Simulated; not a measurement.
# In2Sm2Ag4, r2SCAN: a self-consistent calculation at fixed positions

Program: an electronic-structure code (development build), plane waves with its own PAW datasets. The cell is disordered. It was generated, and needn't be a real material.

## Input

Lengths are in Å, energies in eV and positions fractional. Keys for the starting density, mixing and convergence are left out.

```yaml
crystal:
  lattice:
    - [6.430015, 0.735117, 0.366321]
    - [-0.124919, 5.108837, 0.534628]
    - [-1.449098, -1.059882, 5.627496]
  atoms:
    - { symbol: In, position: [0.489564, 0.693399, 0.572039] }
    - { symbol: In, position: [0.896353, 0.945565, 0.409753] }
    - { symbol: Sm, position: [0.721896, 0.446636, 0.166545] }
    - { symbol: Sm, position: [0.112122, 0.373329, 0.731354] }
    - { symbol: Ag, position: [0.855233, 0.949114, 0.860102] }
    - { symbol: Ag, position: [0.462708, 0.982828, 0.972022] }
    - { symbol: Ag, position: [0.409622, 0.193613, 0.399302] }
    - { symbol: Ag, position: [0.19418, 0.734766, 0.170469] }
kpoints:
  mp_grid: { grid: [3, 4, 3], shift: [0.0, 0.5, 0.5] }
magnetization:
  spin_polarized: false
scf:
  occupations: { method: gaussian, width: 0.0837 }
  lower_state_search: standard
hamiltonian:
  pseudopotentials: { kind: paw }
  xc: r2scan
basis:
  ecutwfc: 500
```

## Result

- Free energy: -58145.9907 eV per cell, -7268.2488 eV per atom (its zero depends on the PAW datasets)
- Energy extrapolated to zero smearing: -58145.9775 eV per cell
- Valence electrons: 134
- k-points at the start of the run: 18
- Spin: not polarised

Electrons near each atom are the smooth valence density's integral over a sphere (radii in Å: In 1.40, Sm 1.40, Ag 1.40). The spheres may overlap, only waves up to 11 Å⁻¹ are summed, and the values aren't ionic charges.

| Atom | Electrons |
|---|---|
| In 1 | 11.56 |
| In 2 | 11.62 |
| Sm 3 | 13.74 |
| Sm 4 | 13.70 |
| Ag 5 | 18.15 |
| Ag 6 | 18.18 |
| Ag 7 | 18.11 |
| Ag 8 | 18.15 |

Long-wave Fourier components of the smooth valence density, as its integral over the cell times exp(-iG·r), in electrons:

| h k l | d, Å | Re | Im |
|---|---|---|---|
| 1 0 0 | 6.317 | -9.11 | -5.16 |
| 0 0 1 | 5.767 | 7.65 | -8.32 |
| 0 1 0 | 5.107 | 21.7 | 8.23 |
| 1 0 -1 | 4.772 | 10.3 | -3.79 |
| 1 1 0 | 4.139 | -4.04 | 13.6 |
| 0 1 -1 | 3.932 | 6.77 | 4.71 |
| 1 0 1 | 3.882 | -1.71 | 14.7 |
| 1 -1 0 | 3.823 | -4.51 | -0.14 |
| 0 1 1 | 3.723 | 13.1 | 18.2 |
| 1 1 -1 | 3.689 | -0.16 | 15.3 |
| 1 -1 -1 | 3.315 | 11.8 | -16.4 |
| 2 0 0 | 3.159 | 6.85 | 18.6 |
| 1 1 1 | 3.110 | 3.04 | -19.4 |
| 1 -1 1 | 3.072 | -56.5 | 10.4 |

This state isn't known to be the ground state.
